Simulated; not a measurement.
# RhSi12, PBE: a self-consistent calculation at fixed positions

Program: an electronic-structure code (development build), plane waves with its own PAW datasets. The cell is a known structure type with other elements put in, at an estimated volume. It was generated, and needn't be a real material.

## Input

Lengths are in Å, energies in eV and positions fractional. Keys for the starting density, mixing and convergence are left out.

```yaml
crystal:
  lattice:
    - [0.0, 4.65096333, 4.65096333]
    - [4.65096333, 0.0, 4.65096333]
    - [4.65096333, 4.65096333, 0.0]
  atoms:
    - { symbol: Rh, position: [0.0, 0.0, 0.0], spin: 1.0 }
    - { symbol: Si, position: [0.8412, 0.5, 0.5], spin: 0.0 }
    - { symbol: Si, position: [0.8412, 0.5, 0.1588], spin: 0.0 }
    - { symbol: Si, position: [0.5, 0.8412, 0.1588], spin: 0.0 }
    - { symbol: Si, position: [0.5, 0.8412, 0.5], spin: 0.0 }
    - { symbol: Si, position: [0.1588, 0.5, 0.5], spin: 0.0 }
    - { symbol: Si, position: [0.5, 0.1588, 0.5], spin: 0.0 }
    - { symbol: Si, position: [0.5, 0.1588, 0.8412], spin: 0.0 }
    - { symbol: Si, position: [0.1588, 0.5, 0.8412], spin: 0.0 }
    - { symbol: Si, position: [0.1588, 0.8412, 0.5], spin: 0.0 }
    - { symbol: Si, position: [0.5, 0.5, 0.8412], spin: 0.0 }
    - { symbol: Si, position: [0.5, 0.5, 0.1588], spin: 0.0 }
    - { symbol: Si, position: [0.8412, 0.1588, 0.5], spin: 0.0 }
kpoints:
  mp_grid: { grid: [4, 4, 4], shift: [0.0, 0.0, 0.0] }
magnetization:
  spin_polarized: true
scf:
  occupations: { method: fermi_dirac }
hamiltonian:
  pseudopotentials: { kind: paw }
  xc: pbe
basis:
  ecutwfc: 420
```

## Result

- Free energy: -14015.1066 eV per cell, -1078.0851 eV per atom (its zero depends on the PAW datasets)
- Energy extrapolated to zero smearing: -14014.9217 eV per cell
- Valence electrons: 65
- k-points at the start of the run: 8
- Spin: collinear
- Total spin moment of the cell: about -1.7 μB

Electrons near each atom are the smooth valence density's integral over a sphere (radii in Å: Rh 1.40, Si 1.40). The spheres may overlap, only waves up to 11 Å⁻¹ are summed, and the values aren't ionic charges. The spin moments are the program's own, from other spheres that don't overlap.

| Atom | Electrons | Spin moment, μB |
|---|---|---|
| Rh 1 | 15.73 | -1.07 |
| Si 2 | 4.22 | -0.02 |
| Si 3 | 4.22 | -0.02 |
| Si 4 | 4.22 | -0.02 |
| Si 5 | 4.22 | -0.02 |
| Si 6 | 4.22 | -0.02 |
| Si 7 | 4.22 | -0.02 |
| Si 8 | 4.22 | -0.02 |
| Si 9 | 4.22 | -0.02 |
| Si 10 | 4.22 | -0.02 |
| Si 11 | 4.22 | -0.02 |
| Si 12 | 4.22 | -0.02 |
| Si 13 | 4.22 | -0.02 |

Long-wave Fourier components of the smooth valence density, as its integral over the cell times exp(-iG·r), in electrons:

| h k l | d, Å | Re | Im |
|---|---|---|---|
| 0 0 1 | 5.370 | 7.17 | 0.00 |
| 0 1 0 | 5.370 | 7.17 | 0.00 |
| 1 0 0 | 5.370 | 7.17 | 0.00 |
| 1 1 1 | 5.370 | 7.17 | 0.00 |
| 0 1 1 | 4.651 | 13.1 | 0.00 |
| 1 0 1 | 4.651 | 13.1 | 0.00 |
| 1 1 0 | 4.651 | 13.1 | 0.00 |
| 1 2 1 | 3.289 | 7.09 | 0.00 |
| 2 1 1 | 3.289 | 7.09 | 0.00 |
| 0 1 -1 | 3.289 | 7.09 | 0.00 |
| 1 0 -1 | 3.289 | 7.09 | 0.00 |
| 1 1 2 | 3.289 | 7.09 | 0.00 |
| 1 -1 0 | 3.289 | 7.09 | 0.00 |
| 0 1 2 | 2.805 | 12.7 | 0.00 |

This state isn't known to be the ground state.
